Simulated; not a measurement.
# CuHg2Ti, PBE: a self-consistent calculation at fixed positions

Program: an electronic-structure code (development build), plane waves with its own PAW datasets. The cell is strained, with displaced atoms. It was generated, and needn't be a real material.

## Input

Lengths are in Å, energies in eV and positions fractional. Keys for the starting density, mixing and convergence are left out.

```yaml
crystal:
  lattice:
    - [-0.000109, 3.152197, 3.151747]
    - [3.152322, -6.5e-05, 3.151703]
    - [3.151878, 3.151708, 0.00038]
  atoms:
    - { symbol: Cu, position: [0.502454, 0.530662, 0.431163] }
    - { symbol: Hg, position: [0.678467, 0.731334, 0.738565] }
    - { symbol: Hg, position: [0.989247, 0.997188, 0.980299] }
    - { symbol: Ti, position: [0.240727, 0.229475, 0.301563] }
kpoints:
  mp_grid: { grid: [5, 5, 5], shift: [0.0, 0.0, 0.0] }
magnetization:
  spin_polarized: false
scf:
  occupations: { method: fermi_dirac }
  lower_state_search: "off"
hamiltonian:
  pseudopotentials: { kind: paw }
  xc: pbe
basis:
  ecutwfc: 420
```

## Result

- Free energy: -36749.7233 eV per cell, -9187.4308 eV per atom (its zero depends on the PAW datasets)
- Energy extrapolated to zero smearing: -36749.6863 eV per cell
- Valence electrons: 71
- k-points at the start of the run: 63
- Spin: not polarised

Electrons near each atom are the smooth valence density's integral over a sphere (radii in Å: Cu 1.40, Hg 1.40, Ti 1.40). The spheres may overlap, only waves up to 11 Å⁻¹ are summed, and the values aren't ionic charges.

| Atom | Electrons |
|---|---|
| Cu 1 | 18.78 |
| Hg 2 | 19.02 |
| Hg 3 | 19.09 |
| Ti 4 | 11.09 |

Long-wave Fourier components of the smooth valence density, as its integral over the cell times exp(-iG·r), in electrons:

| h k l | d, Å | Re | Im |
|---|---|---|---|
| 1 0 0 | 3.640 | -7.19 | 5.77 |
| 0 1 0 | 3.640 | -1.70 | 9.21 |
| 1 1 1 | 3.640 | 8.41 | -3.76 |
| 0 0 1 | 3.639 | -3.80 | 1.56 |
| 0 1 1 | 3.152 | 7.14 | 4.45 |
| 1 0 1 | 3.152 | 7.81 | 4.12 |
| 1 1 0 | 3.151 | 9.11 | -10.4 |
| 1 -1 0 | 2.229 | 35.1 | 5.19 |
| 1 2 1 | 2.229 | 33.1 | 8.57 |
| 2 1 1 | 2.229 | 30.4 | 12.6 |
| 1 1 2 | 2.229 | 30.0 | 13.9 |
| 1 0 -1 | 2.229 | 33.6 | -0.46 |
| 0 1 -1 | 2.228 | 32.9 | -5.36 |
| 0 2 1 | 1.901 | -1.43 | -1.63 |

This state isn't known to be the ground state.
